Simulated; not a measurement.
# P4Pb2, a composed functional: a self-consistent calculation at fixed positions

Program: an electronic-structure code (development build), plane waves with its own PAW datasets. The cell is a known structure type with other elements put in, at an estimated volume. It was generated, and needn't be a real material.

## Input

Lengths are in Å, energies in eV and positions fractional. Keys for the starting density, mixing and convergence are left out.

```yaml
crystal:
  lattice:
    - [3.986949, 0.0, 0.0]
    - [0.0, 3.986949, 0.0]
    - [0.0, 0.0, 8.16581]
  atoms:
    - { symbol: P, position: [0.0, 0.5, 0.33] }
    - { symbol: P, position: [0.5, 0.0, 0.67] }
    - { symbol: P, position: [0.0, 0.0, 0.0] }
    - { symbol: P, position: [0.5, 0.5, 0.0] }
    - { symbol: Pb, position: [0.0, 0.5, 0.735] }
    - { symbol: Pb, position: [0.5, 0.0, 0.265] }
kpoints:
  mp_grid: { grid: [3, 3, 2], shift: [0, 0, 0] }
magnetization:
  spin_polarized: false
scf:
  occupations: { method: cold, width: 0.279 }
hamiltonian:
  pseudopotentials: { kind: paw }
  xc: { preset: r2scan0, exx: 0.208 }
basis:
  ecutwfc: 500
```

## Result

The hybrid ran on the mesh above. Its free energy and density were then corrected to a 5×5×3 mesh, by adding the change that an r2SCAN run showed between the two meshes.

- Free energy: -26867.6066 eV per cell, -4477.9344 eV per atom (its zero depends on the PAW datasets)
- Valence electrons: 48
- k-points at the start of the run: 6
- Spin: not polarised

Electrons near each atom are the smooth valence density's integral over a sphere (radii in Å: P 1.39, Pb 1.40). The spheres may overlap, only waves up to 11 Å⁻¹ are summed, and the values aren't ionic charges.

| Atom | Electrons |
|---|---|
| P 1 | 4.17 |
| P 2 | 4.17 |
| P 3 | 4.16 |
| P 4 | 4.16 |
| Pb 5 | 11.99 |
| Pb 6 | 11.99 |

Long-wave Fourier components of the smooth valence density, as its integral over the cell times exp(-iG·r), in electrons:

| h k l | d, Å | Re | Im |
|---|---|---|---|
| 0 0 1 | 8.166 | 2.05 | 0.00 |
| 0 0 2 | 4.083 | -16.4 | 0.00 |
| 0 1 1 | 3.583 | 0.00 | -13.2 |
| 0 1 -1 | 3.583 | 0.00 | 13.2 |
| 1 0 1 | 3.583 | 0.00 | 13.2 |
| 1 0 -1 | 3.583 | 0.00 | -13.2 |
| 0 1 2 | 2.853 | 0.00 | 0.09 |
| 0 1 -2 | 2.853 | 0.00 | -0.09 |
| 1 0 2 | 2.853 | 0.00 | -0.09 |
| 1 0 -2 | 2.853 | 0.00 | 0.09 |
| 1 1 0 | 2.819 | -13.9 | 0.00 |
| 1 -1 0 | 2.819 | -13.9 | 0.00 |
| 0 0 3 | 2.722 | 9.12 | 0.00 |
| 1 1 1 | 2.665 | 4.81 | 0.00 |

This state isn't known to be the ground state.
